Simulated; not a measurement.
# BaNiY2O5, r2SCAN: a self-consistent calculation at fixed positions

Program: an electronic-structure code (development build), plane waves with its own PAW datasets. The cell is a slab in vacuum. It was generated, and needn't be a real material.

## Input

Lengths are in Å, energies in eV and positions fractional. Keys for the starting density, mixing and convergence are left out.

```yaml
crystal:
  lattice:
    - [3.797485, 0.0, 0.0]
    - [-1.773732, -9.958489, 0.0]
    - [0.0, 0.0, 19.49531042]
  atoms:
    - { symbol: Ba, position: [0.826364, 0.708174, 0.52860108] }
    - { symbol: Ni, position: [0.465575, 0.960498, 0.43600229] }
    - { symbol: "Y", position: [0.6832, 0.353453, 0.50872159] }
    - { symbol: "Y", position: [0.052639, 0.076295, 0.53588125] }
    - { symbol: O, position: [0.437429, 0.923903, 0.55688089] }
    - { symbol: O, position: [0.581717, 0.156148, 0.47387336] }
    - { symbol: O, position: [0.218494, 0.484402, 0.49314144] }
    - { symbol: O, position: [0.162475, 0.284908, 0.56399771] }
    - { symbol: O, position: [0.997105, 0.94994, 0.43628388] }
kpoints:
  mp_grid: { grid: [5, 2, 1], shift: [0.5, 0.5, 0.0] }
magnetization:
  spin_polarized: false
scf:
  occupations: { method: fermi_dirac }
  lower_state_search: "off"
hamiltonian:
  pseudopotentials: { kind: paw }
  xc: r2scan
efield:
  axis: 3
  dipole_correction: true
basis:
  ecutwfc: 500
```

## Result

- Free energy: -22379.0048 eV per cell, -2486.5561 eV per atom (its zero depends on the PAW datasets)
- Energy extrapolated to zero smearing: -22378.9140 eV per cell
- Valence electrons: 80
- k-points at the start of the run: 5
- Spin: not polarised

Electrons near each atom are the smooth valence density's integral over a sphere (radii in Å: Ba 1.40, Ni 1.38, Y 1.40, O 0.95). The spheres may overlap, only waves up to 11 Å⁻¹ are summed, and the values aren't ionic charges.

| Atom | Electrons |
|---|---|
| Ba 1 | 7.31 |
| Ni 2 | 17.80 |
| Y 3 | 9.04 |
| Y 4 | 8.97 |
| O 5 | 5.57 |
| O 6 | 5.72 |
| O 7 | 5.60 |
| O 8 | 5.71 |
| O 9 | 5.69 |

Long-wave Fourier components of the smooth valence density, as its integral over the cell times exp(-iG·r), in electrons:

| h k l | d, Å | Re | Im |
|---|---|---|---|
| 0 0 1 | 19.495 | -75.6 | -1.46 |
| 0 1 0 | 9.959 | 24.5 | -6.78 |
| 0 0 2 | 9.748 | 63.5 | 2.55 |
| 0 1 1 | 8.868 | -19.2 | 0.38 |
| 0 1 -1 | 8.868 | -25.0 | 13.3 |
| 0 1 2 | 6.966 | 10.3 | 4.56 |
| 0 1 -2 | 6.966 | 20.5 | -18.5 |
| 0 0 3 | 6.498 | -46.1 | -2.97 |
| 0 1 3 | 5.442 | 0.23 | -7.11 |
| 0 1 -3 | 5.442 | -12.0 | 21.4 |
| 0 2 0 | 4.979 | 17.0 | 11.9 |
| 0 0 4 | 4.874 | 27.1 | 2.54 |
| 0 2 1 | 4.824 | -13.5 | -18.9 |
| 0 2 -1 | 4.824 | -17.9 | -2.69 |

This state isn't known to be the ground state.
